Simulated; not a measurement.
# Tl2Lu2Cd2Se6, a composed functional: a self-consistent calculation at fixed positions

Program: an electronic-structure code (development build), plane waves with its own PAW datasets. The cell is a known structure type with other elements put in, then strained and with its atoms displaced. It was generated, and needn't be a real material.

## Input

Lengths are in Å, energies in eV and positions fractional. Keys for the starting density, mixing and convergence are left out.

```yaml
crystal:
  lattice:
    - [4.05044, -0.010225, -0.002178]
    - [2.044594, -7.600497, -0.028223]
    - [0.005719, -0.037611, -10.613807]
  atoms:
    - { symbol: Tl, position: [0.786549, 0.506093, 0.251221] }
    - { symbol: Tl, position: [0.245418, 0.479004, 0.76484] }
    - { symbol: Lu, position: [0.970068, 0.997209, 0.498884] }
    - { symbol: Lu, position: [0.03562, 0.000274, 0.016936] }
    - { symbol: Cd, position: [0.426654, 0.075564, 0.250012] }
    - { symbol: Cd, position: [0.516732, 0.918902, 0.745124] }
    - { symbol: Se, position: [0.361423, 0.263815, 0.46498] }
    - { symbol: Se, position: [0.592763, 0.756524, 0.957656] }
    - { symbol: Se, position: [0.603572, 0.761036, 0.531249] }
    - { symbol: Se, position: [0.40336, 0.239132, 0.021945] }
    - { symbol: Se, position: [0.052515, 0.879202, 0.242324] }
    - { symbol: Se, position: [0.952063, 0.150866, 0.745685] }
kpoints:
  mp_grid: { grid: [5, 3, 2], shift: [0.5, 0.0, 0.5] }
magnetization:
  spin_polarized: false
scf:
  occupations: { method: cold, width: 0.1227 }
  lower_state_search: "off"
hamiltonian:
  pseudopotentials: { kind: paw }
  xc: { exchange: r2scan, correlation: pbesol }
basis:
  ecutwfc: 500
```

## Result

- Free energy: -101929.2065 eV per cell, -8494.1005 eV per atom (its zero depends on the PAW datasets)
- Energy extrapolated to zero smearing: -101929.2065 eV per cell
- Valence electrons: 212
- k-points at the start of the run: 15
- Spin: not polarised

Electrons near each atom are the smooth valence density's integral over a sphere (radii in Å: Tl 1.40, Lu 1.40, Cd 1.40, Se 1.40). The spheres may overlap, only waves up to 11 Å⁻¹ are summed, and the values aren't ionic charges.

| Atom | Electrons |
|---|---|
| Tl 1 | 11.10 |
| Tl 2 | 11.13 |
| Lu 3 | 22.81 |
| Lu 4 | 22.96 |
| Cd 5 | 18.89 |
| Cd 6 | 18.84 |
| Se 7 | 15.07 |
| Se 8 | 15.17 |
| Se 9 | 15.19 |
| Se 10 | 15.16 |
| Se 11 | 15.35 |
| Se 12 | 15.15 |

Long-wave Fourier components of the smooth valence density, as its integral over the cell times exp(-iG·r), in electrons:

| h k l | d, Å | Re | Im |
|---|---|---|---|
| 0 0 1 | 10.614 | 0.63 | -1.12 |
| 0 1 0 | 7.595 | 76.9 | -2.00 |
| 0 1 1 | 6.197 | -4.56 | -4.67 |
| 0 1 -1 | 6.156 | 5.72 | 3.80 |
| 0 0 2 | 5.307 | 11.4 | -1.46 |
| 0 1 2 | 4.365 | 15.2 | -7.54 |
| 0 1 -2 | 4.336 | 12.5 | 10.2 |
| 1 1 0 | 3.919 | -6.44 | -9.43 |
| 1 0 0 | 3.909 | -4.18 | -8.83 |
| 0 2 0 | 3.798 | 19.4 | 6.53 |
| 1 1 1 | 3.679 | 12.1 | -8.12 |
| 1 1 -1 | 3.673 | -7.46 | -4.35 |
| 1 0 -1 | 3.669 | 4.18 | -0.91 |
| 1 0 1 | 3.667 | -8.37 | -14.1 |

This state isn't known to be the ground state.
